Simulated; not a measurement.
# Ta2I4O2, PBE: a self-consistent calculation at fixed positions

Program: an electronic-structure code (development build), plane waves with its own PAW datasets. The cell is strained, with displaced atoms. It was generated, and needn't be a real material.

## Input

Lengths are in Å, energies in eV and positions fractional. Keys for the starting density, mixing and convergence are left out.

```yaml
crystal:
  lattice:
    - [-0.008774, 3.767647, 0.030398]
    - [7.553564, -1.901206, -0.078547]
    - [2.008308, -0.061155, -6.909048]
  atoms:
    - { symbol: Ta, position: [0.998672, 0.992447, 0.719358] }
    - { symbol: Ta, position: [0.038816, 0.02875, 0.278372] }
    - { symbol: I, position: [0.110438, 0.267946, 0.934907] }
    - { symbol: I, position: [0.857583, 0.759709, 0.041712] }
    - { symbol: I, position: [0.201548, 0.284666, 0.419694] }
    - { symbol: I, position: [0.846239, 0.703897, 0.592687] }
    - { symbol: O, position: [0.511761, 0.004938, 0.69075] }
    - { symbol: O, position: [0.505559, 0.002119, 0.275601] }
kpoints:
  mp_grid: { grid: [5, 3, 3], shift: [0.0, 0.0, 0.5] }
magnetization:
  spin_polarized: false
scf:
  occupations: { method: fermi_dirac }
  lower_state_search: "off"
hamiltonian:
  pseudopotentials: { kind: paw }
  xc: pbe
basis:
  ecutwfc: 420
```

## Result

- Free energy: -51053.9308 eV per cell, -6381.7413 eV per atom (its zero depends on the PAW datasets)
- Energy extrapolated to zero smearing: -51053.9298 eV per cell
- Valence electrons: 106
- k-points at the start of the run: 23
- Spin: not polarised

Electrons near each atom are the smooth valence density's integral over a sphere (radii in Å: Ta 1.40, I 1.40, O 0.95). The spheres may overlap, only waves up to 11 Å⁻¹ are summed, and the values aren't ionic charges.

| Atom | Electrons |
|---|---|
| Ta 1 | 11.97 |
| Ta 2 | 11.94 |
| I 3 | 15.22 |
| I 4 | 15.29 |
| I 5 | 15.39 |
| I 6 | 15.23 |
| O 7 | 5.84 |
| O 8 | 5.84 |

Long-wave Fourier components of the smooth valence density, as the integral over the cell of the density times exp(-iG·r), in electrons:

| h k l | d, Å | Re | Im |
|---|---|---|---|
| 0 1 0 | 7.231 | 25.4 | -1.91 |
| 0 0 1 | 6.891 | -4.46 | 2.77 |
| 0 1 1 | 5.907 | -8.56 | 0.03 |
| 0 1 -1 | 4.398 | 5.30 | 3.29 |
| 0 2 1 | 3.664 | -7.84 | 3.74 |
| 1 0 0 | 3.646 | 32.3 | -1.24 |
| 1 -1 0 | 3.646 | 39.5 | -0.75 |
| 0 2 0 | 3.616 | -18.4 | 0.07 |
| 0 1 2 | 3.529 | 9.01 | -0.77 |
| 0 0 2 | 3.446 | 5.97 | -0.16 |
| 1 -1 -1 | 3.346 | -1.93 | 5.18 |
| 1 0 1 | 3.301 | -0.98 | 7.49 |
| 1 0 -1 | 3.150 | 12.6 | -0.22 |
| 1 -1 1 | 3.111 | 1.64 | 4.00 |

This state isn't known to be the ground state.
